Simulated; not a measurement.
# Ba2, PBE: a self-consistent calculation at fixed positions

Program: an electronic-structure code (development build), plane waves with its own PAW datasets. The system is an isolated atom, molecule or cluster in a periodic box.

## Input

Lengths are in Å, energies in eV and positions fractional. Keys for the starting density, mixing and convergence are left out.

```yaml
crystal:
  lattice:
    - [11.917939, 0.0, 0.0]
    - [0.0, 8.929942, 0.0]
    - [0.0, 0.0, 9.568468]
  atoms:
    - { symbol: Ba, position: [0.235709, 0.527012, 0.872163] }
    - { symbol: Ba, position: [0.935776, 0.727717, 0.69965] }
kpoints:
  mp_grid: { grid: [1, 1, 1], shift: [0.0, 0.0, 0.0] }
magnetization:
  spin_polarized: false
scf:
  occupations: { method: fermi_dirac }
  lower_state_search: "off"
hamiltonian:
  pseudopotentials: { kind: paw }
  xc: pbe
basis:
  ecutwfc: 420
```

## Result

- Free energy: -11895.7649 eV per cell, -5947.8825 eV per atom (its zero depends on the PAW datasets)
- Energy extrapolated to zero smearing: -11895.6076 eV per cell
- Valence electrons: 20
- k-points at the start of the run: 1
- Spin: not polarised

Electrons near each atom are the smooth valence density's integral over a sphere (radii in Å: Ba 1.40). The spheres may overlap, only waves up to 11 Å⁻¹ are summed, and the values aren't ionic charges.

| Atom | Electrons |
|---|---|
| Ba 1 | 7.26 |
| Ba 2 | 7.26 |

Long-wave Fourier components of the smooth valence density, as its integral over the cell times exp(-iG·r), in electrons:

| h k l | d, Å | Re | Im |
|---|---|---|---|
| 1 0 0 | 11.918 | 9.21 | -5.51 |
| 0 0 1 | 9.569 | 3.30 | 14.4 |
| 0 1 0 | 8.930 | -9.46 | 9.75 |
| 1 0 1 | 7.461 | 1.07 | 1.12 |
| 1 0 -1 | 7.461 | -4.51 | -13.9 |
| 1 1 0 | 7.146 | -3.40 | 14.4 |
| 1 -1 0 | 7.146 | -0.21 | -0.06 |
| 0 1 1 | 6.529 | -12.6 | -7.65 |
| 0 1 -1 | 6.529 | 3.18 | 4.91 |
| 2 0 0 | 5.959 | -2.06 | 3.83 |
| 1 1 1 | 5.726 | -9.13 | -0.06 |
| 1 1 -1 | 5.726 | 12.0 | 5.93 |
| 1 -1 1 | 5.726 | -0.24 | 6.67 |
| 1 -1 -1 | 5.726 | -3.36 | 6.33 |

This state isn't known to be the ground state.
